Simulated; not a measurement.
# Se4Ru4, a composed functional: a self-consistent calculation at fixed positions

Program: an electronic-structure code (development build), plane waves with its own PAW datasets. The cell is a known structure type with other elements put in, then strained and with its atoms displaced. It was generated, and needn't be a real material.

## Input

Lengths are in Å, energies in eV and positions fractional. Keys for the starting density, mixing and convergence are left out.

```yaml
crystal:
  lattice:
    - [10.428991, -0.029996, -0.076945]
    - [-0.011043, 3.913738, -0.031062]
    - [-0.03004, -0.03294, 4.094616]
  atoms:
    - { symbol: Se, position: [0.841573, 0.251717, 0.501798] }
    - { symbol: Se, position: [0.606304, 0.767655, 0.984072] }
    - { symbol: Se, position: [0.354791, 0.256013, 0.01318] }
    - { symbol: Se, position: [0.134165, 0.71711, 0.495479] }
    - { symbol: Ru, position: [0.102089, 0.235868, 0.01886] }
    - { symbol: Ru, position: [0.362685, 0.797501, 0.612083] }
    - { symbol: Ru, position: [0.609093, 0.209323, 0.332259] }
    - { symbol: Ru, position: [0.902865, 0.721654, 0.952112] }
kpoints:
  mp_grid: { grid: [1, 4, 3], shift: [0, 0, 0] }
magnetization:
  spin_polarized: false
scf:
  occupations: { method: fermi_dirac, width: 0.1406 }
hamiltonian:
  pseudopotentials: { kind: paw }
  xc:
    exchange: pbe
    correlation: pbe
    exx: { coeff: 0.441, omega: 0.14 }
basis:
  ecutwfc: 420
```

## Result

The hybrid ran on the mesh above. Its free energy and density were then corrected to a 2×5×5 mesh, by adding the change that a PBE run showed between the two meshes.

- Free energy: -45409.5805 eV per cell, -5676.1976 eV per atom (its zero depends on the PAW datasets)
- Valence electrons: 128
- k-points at the start of the run: 7
- Spin: not polarised

Electrons near each atom are the smooth valence density's integral over a sphere (radii in Å: Se 1.40, Ru 1.40). The spheres may overlap, only waves up to 11 Å⁻¹ are summed, and the values aren't ionic charges.

| Atom | Electrons |
|---|---|
| Se 1 | 14.96 |
| Se 2 | 15.21 |
| Se 3 | 15.07 |
| Se 4 | 15.05 |
| Ru 5 | 14.70 |
| Ru 6 | 14.91 |
| Ru 7 | 15.05 |
| Ru 8 | 14.60 |

Long-wave Fourier components of the smooth valence density, as its integral over the cell times exp(-iG·r), in electrons:

| h k l | d, Å | Re | Im |
|---|---|---|---|
| 1 0 0 | 10.428 | 0.11 | -3.52 |
| 2 0 0 | 5.214 | 1.28 | -1.35 |
| 0 0 1 | 4.094 | 8.22 | -0.47 |
| 0 1 0 | 3.913 | 3.60 | -0.65 |
| 1 0 -1 | 3.830 | -11.5 | -4.83 |
| 1 0 1 | 3.792 | 3.16 | 3.31 |
| 1 -1 0 | 3.671 | -11.8 | -0.24 |
| 1 1 0 | 3.657 | -3.69 | 1.24 |
| 3 0 0 | 3.476 | 2.23 | 5.34 |
| 2 0 -1 | 3.243 | 30.2 | -0.87 |
| 2 0 1 | 3.197 | -5.83 | -4.16 |
| 2 -1 0 | 3.139 | -4.48 | -7.37 |
| 2 1 0 | 3.121 | 5.16 | 4.26 |
| 0 1 -1 | 2.852 | 17.8 | -1.99 |

This state isn't known to be the ground state.
